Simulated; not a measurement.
# Ho3InN, PBE: a self-consistent calculation at fixed positions

Program: an electronic-structure code (development build), plane waves with its own PAW datasets. The cell is a known structure type with other elements put in, at an estimated volume. It was generated, and needn't be a real material.

## Input

Lengths are in Å, energies in eV and positions fractional. Keys for the starting density, mixing and convergence are left out.

```yaml
crystal:
  lattice:
    - [4.68947968, 0.0, 0.0]
    - [0.0, 4.68947968, 0.0]
    - [0.0, 0.0, 4.68947968]
  atoms:
    - { symbol: Ho, position: [0.5, 0.5, 0.0] }
    - { symbol: Ho, position: [0.0, 0.5, 0.5] }
    - { symbol: Ho, position: [0.5, 0.0, 0.5] }
    - { symbol: In, position: [0.0, 0.0, 0.0] }
    - { symbol: "N", position: [0.5, 0.5, 0.5] }
kpoints:
  mp_grid: { grid: [4, 4, 4], shift: [0.5, 0.5, 0.5] }
magnetization:
  spin_polarized: false
scf:
  occupations: { method: gaussian, width: 0.0113 }
hamiltonian:
  pseudopotentials: { kind: paw }
  xc: pbe
basis:
  ecutwfc: 420
```

## Result

- Free energy: -39935.8028 eV per cell, -7987.1606 eV per atom (its zero depends on the PAW datasets)
- Energy extrapolated to zero smearing: -39935.7979 eV per cell
- Valence electrons: 81
- k-points at the start of the run: 4
- Spin: not polarised

Electrons near each atom are the smooth valence density's integral over a sphere (radii in Å: Ho 1.40, In 1.40, N 1.02). The spheres may overlap, only waves up to 11 Å⁻¹ are summed, and the values aren't ionic charges.

| Atom | Electrons |
|---|---|
| Ho 1 | 19.12 |
| Ho 2 | 19.12 |
| Ho 3 | 19.12 |
| In 4 | 11.60 |
| N 5 | 4.92 |

Long-wave Fourier components of the smooth valence density, as its integral over the cell times exp(-iG·r), in electrons:

| h k l | d, Å | Re | Im |
|---|---|---|---|
| 0 0 1 | 4.689 | -11.2 | 0.00 |
| 0 1 0 | 4.689 | -11.2 | 0.00 |
| 1 0 0 | 4.689 | -11.2 | 0.00 |
| 0 1 1 | 3.316 | -2.46 | 0.00 |
| 0 1 -1 | 3.316 | -2.46 | 0.00 |
| 1 0 1 | 3.316 | -2.46 | 0.00 |
| 1 0 -1 | 3.316 | -2.46 | 0.00 |
| 1 1 0 | 3.316 | -2.46 | 0.00 |
| 1 -1 0 | 3.316 | -2.46 | 0.00 |
| 1 1 1 | 2.708 | 41.4 | 0.00 |
| 1 1 -1 | 2.708 | 41.4 | 0.00 |
| 1 -1 1 | 2.708 | 41.4 | 0.00 |
| 1 -1 -1 | 2.708 | 41.4 | 0.00 |
| 0 0 2 | 2.345 | 42.0 | 0.00 |

This state isn't known to be the ground state.
